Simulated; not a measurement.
# P8Pa6, BLYP: a self-consistent calculation at fixed positions

Program: an electronic-structure code (development build), plane waves with its own PAW datasets. The cell is strained, with displaced atoms. It was generated, and needn't be a real material.

## Input

Lengths are in Å, energies in eV and positions fractional. Keys for the starting density, mixing and convergence are left out.

```yaml
crystal:
  lattice:
    - [-4.180412, 4.2075, 4.176093]
    - [4.137516, -4.249019, 4.174716]
    - [4.344525, 4.413132, -4.217611]
  atoms:
    - { symbol: P, position: [0.175977, 0.181351, 0.175505] }
    - { symbol: P, position: [0.835017, 0.497486, 0.011389] }
    - { symbol: P, position: [0.498409, 0.990307, 0.329252] }
    - { symbol: P, position: [0.011465, 0.835335, 0.528282] }
    - { symbol: P, position: [0.325417, 0.497237, 0.00307] }
    - { symbol: P, position: [0.659247, 0.655368, 0.653889] }
    - { symbol: P, position: [0.981528, 0.324667, 0.494865] }
    - { symbol: P, position: [0.483658, 0.986757, 0.828839] }
    - { symbol: Pa, position: [0.243562, 0.624687, 0.375641] }
    - { symbol: Pa, position: [0.376601, 0.247482, 0.624368] }
    - { symbol: Pa, position: [0.749345, 0.86495, 0.120053] }
    - { symbol: Pa, position: [0.119378, 0.761815, 0.869181] }
    - { symbol: Pa, position: [0.631044, 0.367038, 0.238653] }
    - { symbol: Pa, position: [0.891265, 0.140413, 0.754111] }
kpoints:
  mp_grid: { grid: [3, 3, 3], shift: [0.0, 0.0, 0.0] }
magnetization:
  spin_polarized: false
scf:
  occupations: { method: gaussian, width: 0.1214 }
  lower_state_search: "off"
hamiltonian:
  pseudopotentials: { kind: paw }
  xc: blyp
basis:
  ecutwfc: 420
```

## Result

- Free energy: -88172.8124 eV per cell, -6298.0580 eV per atom (its zero depends on the PAW datasets)
- Energy extrapolated to zero smearing: -88172.7069 eV per cell
- Valence electrons: 118
- k-points at the start of the run: 14
- Spin: not polarised

Electrons near each atom are the smooth valence density's integral over a sphere (radii in Å: P 1.39, Pa 1.40). The spheres may overlap, only waves up to 11 Å⁻¹ are summed, and the values aren't ionic charges.

| Atom | Electrons |
|---|---|
| P 1 | 4.69 |
| P 2 | 4.75 |
| P 3 | 4.65 |
| P 4 | 4.77 |
| P 5 | 4.70 |
| P 6 | 4.66 |
| P 7 | 4.71 |
| P 8 | 4.71 |
| Pa 9 | 9.70 |
| Pa 10 | 9.66 |
| Pa 11 | 9.66 |
| Pa 12 | 9.72 |
| Pa 13 | 9.71 |
| Pa 14 | 9.70 |

Long-wave Fourier components of the smooth valence density, as the integral over the cell of the density times exp(-iG·r), in electrons:

| h k l | d, Å | Re | Im |
|---|---|---|---|
| 0 0 1 | 6.162 | 0.44 | 0.45 |
| 0 1 -1 | 6.025 | 0.37 | -1.42 |
| 1 0 -1 | 5.979 | -1.52 | -0.33 |
| 1 0 0 | 5.968 | 1.32 | -0.78 |
| 1 -1 0 | 5.930 | -0.68 | -1.52 |
| 0 1 0 | 5.920 | -0.30 | -0.59 |
| 1 -1 1 | 4.308 | 1.92 | 0.91 |
| 1 -1 -1 | 4.239 | 0.01 | -1.38 |
| 1 1 -1 | 4.175 | -1.67 | -1.43 |
| 0 1 -2 | 3.552 | 4.19 | 11.7 |
| 1 0 -2 | 3.523 | -6.51 | -12.0 |
| 1 0 1 | 3.517 | 5.35 | 13.8 |
| 0 1 1 | 3.488 | 4.00 | 12.8 |
| 1 1 -2 | 3.479 | -5.31 | -11.1 |

This state isn't known to be the ground state.
